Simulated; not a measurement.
# Zn2Ta2, r2SCAN: a self-consistent calculation at fixed positions

Program: an electronic-structure code (development build), plane waves with its own PAW datasets. The cell is a known structure type with other elements put in, at an estimated volume. It was generated, and needn't be a real material.

## Input

Lengths are in Å, energies in eV and positions fractional. Keys for the starting density, mixing and convergence are left out.

```yaml
crystal:
  lattice:
    - [4.244985, 0.0, 0.0]
    - [0.0, 4.244985, 0.0]
    - [0.0, 0.0, 3.464322]
  atoms:
    - { symbol: Zn, position: [0.0, 0.5, 0.5] }
    - { symbol: Zn, position: [0.5, 0.0, 0.5] }
    - { symbol: Ta, position: [0.0, 0.0, 0.0] }
    - { symbol: Ta, position: [0.5, 0.5, 0.0] }
kpoints:
  mp_grid: { grid: [4, 4, 5], shift: [0.5, 0.5, 0.0] }
magnetization:
  spin_polarized: false
scf:
  occupations: { method: fermi_dirac }
  lower_state_search: "off"
hamiltonian:
  pseudopotentials: { kind: paw }
  xc: r2scan
basis:
  ecutwfc: 500
```

## Result

- Free energy: -26539.6791 eV per cell, -6634.9198 eV per atom (its zero depends on the PAW datasets)
- Energy extrapolated to zero smearing: -26539.6542 eV per cell
- Valence electrons: 50
- k-points at the start of the run: 9
- Spin: not polarised

Electrons near each atom are the smooth valence density's integral over a sphere (radii in Å: Zn 1.40, Ta 1.40). The spheres may overlap, only waves up to 11 Å⁻¹ are summed, and the values aren't ionic charges.

| Atom | Electrons |
|---|---|
| Zn 1 | 11.73 |
| Zn 2 | 11.73 |
| Ta 3 | 11.20 |
| Ta 4 | 11.20 |

Long-wave Fourier components of the smooth valence density, as its integral over the cell times exp(-iG·r), in electrons:

| h k l | d, Å | Re | Im |
|---|---|---|---|
| 0 0 1 | 3.464 | -2.87 | 0.00 |
| 1 1 0 | 3.002 | -3.90 | 0.00 |
| 1 -1 0 | 3.002 | -3.90 | 0.00 |
| 1 1 1 | 2.269 | 22.7 | 0.00 |
| 1 1 -1 | 2.269 | 22.7 | 0.00 |
| 1 -1 1 | 2.269 | 22.7 | 0.00 |
| 1 -1 -1 | 2.269 | 22.7 | 0.00 |
| 0 2 0 | 2.123 | 20.9 | 0.00 |
| 2 0 0 | 2.123 | 20.9 | 0.00 |
| 0 2 1 | 1.810 | -6.08 | 0.00 |
| 0 2 -1 | 1.810 | -6.08 | 0.00 |
| 2 0 1 | 1.810 | -6.08 | 0.00 |
| 2 0 -1 | 1.810 | -6.08 | 0.00 |
| 0 0 2 | 1.732 | 16.3 | 0.00 |

This state isn't known to be the ground state.
